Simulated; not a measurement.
# CdC4Br6, a composed functional: a self-consistent calculation at fixed positions

Program: an electronic-structure code (development build), plane waves with its own PAW datasets. The cell is a known structure type with other elements put in, at an estimated volume. It was generated, and needn't be a real material.

## Input

Lengths are in Å, energies in eV and positions fractional. Keys for the starting density, mixing and convergence are left out.

```yaml
crystal:
  lattice:
    - [6.218191, 0.0, 0.0]
    - [-2.122252, 6.87287, 0.0]
    - [-2.654174, -2.931734, 6.979932]
  atoms:
    - { symbol: Cd, position: [0.0, 0.0, 0.0] }
    - { symbol: C, position: [0.211, 0.131, 0.8091] }
    - { symbol: C, position: [0.789, 0.869, 0.1909] }
    - { symbol: Br, position: [0.3881, 0.0127, 0.7443] }
    - { symbol: Br, position: [0.6119, 0.9873, 0.2557] }
    - { symbol: C, position: [0.192, 0.324, 0.7372] }
    - { symbol: C, position: [0.808, 0.676, 0.2628] }
    - { symbol: Br, position: [0.3306, 0.4104, 0.617] }
    - { symbol: Br, position: [0.6694, 0.5896, 0.383] }
    - { symbol: Br, position: [0.028, 0.4587, 0.7829] }
    - { symbol: Br, position: [0.972, 0.5413, 0.2171] }
kpoints:
  mp_grid: { grid: [4, 3, 3], shift: [0.5, 0.0, 0.5] }
magnetization:
  spin_polarized: false
scf:
  occupations: { method: fermi_dirac, width: 0.0425 }
  lower_state_search: "off"
hamiltonian:
  pseudopotentials: { kind: paw }
  xc:
    exchange: { pbe: { weight: 1.0, kappa: 1.124, mu: 0.2011 } }
    correlation: { pbe: { weight: 1.0, beta: 0.0379 } }
basis:
  ecutwfc: 420
```

## Result

- Free energy: -25969.3499 eV per cell, -2360.8500 eV per atom (its zero depends on the PAW datasets)
- Energy extrapolated to zero smearing: -25969.3499 eV per cell
- Valence electrons: 78
- k-points at the start of the run: 18
- Spin: not polarised

Electrons near each atom are the smooth valence density's integral over a sphere (radii in Å: Cd 1.40, C 1.06, Br 1.40). The spheres may overlap, only waves up to 11 Å⁻¹ are summed, and the values aren't ionic charges.

| Atom | Electrons |
|---|---|
| Cd 1 | 18.50 |
| C 2 | 3.88 |
| C 3 | 3.88 |
| Br 4 | 6.48 |
| Br 5 | 6.48 |
| C 6 | 4.55 |
| C 7 | 4.55 |
| Br 8 | 6.73 |
| Br 9 | 6.73 |
| Br 10 | 6.62 |
| Br 11 | 6.62 |

Long-wave Fourier components of the smooth valence density, as its integral over the cell times exp(-iG·r), in electrons:

| h k l | d, Å | Re | Im |
|---|---|---|---|
| 0 0 1 | 6.980 | 13.6 | 0.00 |
| 0 1 0 | 6.337 | 10.4 | 0.00 |
| 0 1 -1 | 5.985 | 5.38 | 0.00 |
| 1 0 -1 | 5.583 | -3.42 | 0.00 |
| 1 0 0 | 5.341 | 18.5 | 0.00 |
| 1 -1 0 | 5.309 | 19.7 | 0.00 |
| 1 -1 -1 | 4.471 | 12.6 | 0.00 |
| 1 -1 1 | 4.016 | 8.65 | 0.00 |
| 0 1 1 | 3.986 | 35.4 | 0.00 |
| 1 1 -1 | 3.954 | 9.81 | 0.00 |
| 1 0 -2 | 3.775 | 14.4 | 0.00 |
| 0 1 -2 | 3.727 | 14.6 | 0.00 |
| 1 0 1 | 3.556 | 39.4 | 0.00 |
| 0 0 2 | 3.490 | -7.04 | 0.00 |

This state isn't known to be the ground state.
